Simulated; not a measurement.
# LuH2, PBE: a self-consistent calculation at fixed positions

Program: an electronic-structure code (development build), plane waves with its own PAW datasets. The cell is strained, with displaced atoms. It was generated, and needn't be a real material.

## Input

Lengths are in Å, energies in eV and positions fractional. Keys for the starting density, mixing and convergence are left out.

```yaml
crystal:
  lattice:
    - [0.014142, 2.539393, 2.58541]
    - [2.537619, 0.02381, 2.575742]
    - [2.569969, 2.562074, -0.008539]
  atoms:
    - { symbol: Lu, position: [0.898794, 0.949459, 0.004559] }
    - { symbol: H, position: [0.118229, 0.306732, 0.312861] }
    - { symbol: H, position: [0.784475, 0.665048, 0.822896] }
kpoints:
  mp_grid: { grid: [6, 6, 6], shift: [0.0, 0.0, 0.5] }
magnetization:
  spin_polarized: false
scf:
  occupations: { method: gaussian, width: 0.0103 }
  lower_state_search: "off"
hamiltonian:
  pseudopotentials: { kind: paw }
  xc: pbe
basis:
  ecutwfc: 420
```

## Result

- Free energy: -14765.0443 eV per cell, -4921.6814 eV per atom (its zero depends on the PAW datasets)
- Energy extrapolated to zero smearing: -14765.0443 eV per cell
- Valence electrons: 27
- k-points at the start of the run: 108
- Spin: not polarised

Electrons near each atom are the smooth valence density's integral over a sphere (radii in Å: Lu 1.40, H 0.66). The spheres may overlap, only waves up to 11 Å⁻¹ are summed, and the values aren't ionic charges.

| Atom | Electrons |
|---|---|
| Lu 1 | 23.03 |
| H 2 | 0.71 |
| H 3 | 0.74 |

Long-wave Fourier components of the smooth valence density, as its integral over the cell times exp(-iG·r), in electrons:

| h k l | d, Å | Re | Im |
|---|---|---|---|
| 0 0 1 | 2.977 | 17.1 | -0.50 |
| 1 1 1 | 2.964 | 10.1 | 13.6 |
| 1 0 0 | 2.941 | 14.4 | 10.3 |
| 0 1 0 | 2.926 | 15.4 | 5.21 |
| 1 1 0 | 2.585 | 7.82 | 12.3 |
| 0 1 1 | 2.546 | 13.7 | 4.83 |
| 1 0 1 | 2.538 | 11.6 | 8.98 |
| 1 0 -1 | 1.821 | 9.51 | 7.51 |
| 1 1 2 | 1.814 | 7.82 | 8.42 |
| 2 1 1 | 1.812 | 0.79 | 11.5 |
| 0 1 -1 | 1.811 | 11.3 | 4.19 |
| 1 2 1 | 1.808 | 4.44 | 10.6 |
| 1 -1 0 | 1.782 | 11.0 | 3.57 |
| 1 1 -1 | 1.559 | 5.08 | 7.63 |

This state isn't known to be the ground state.
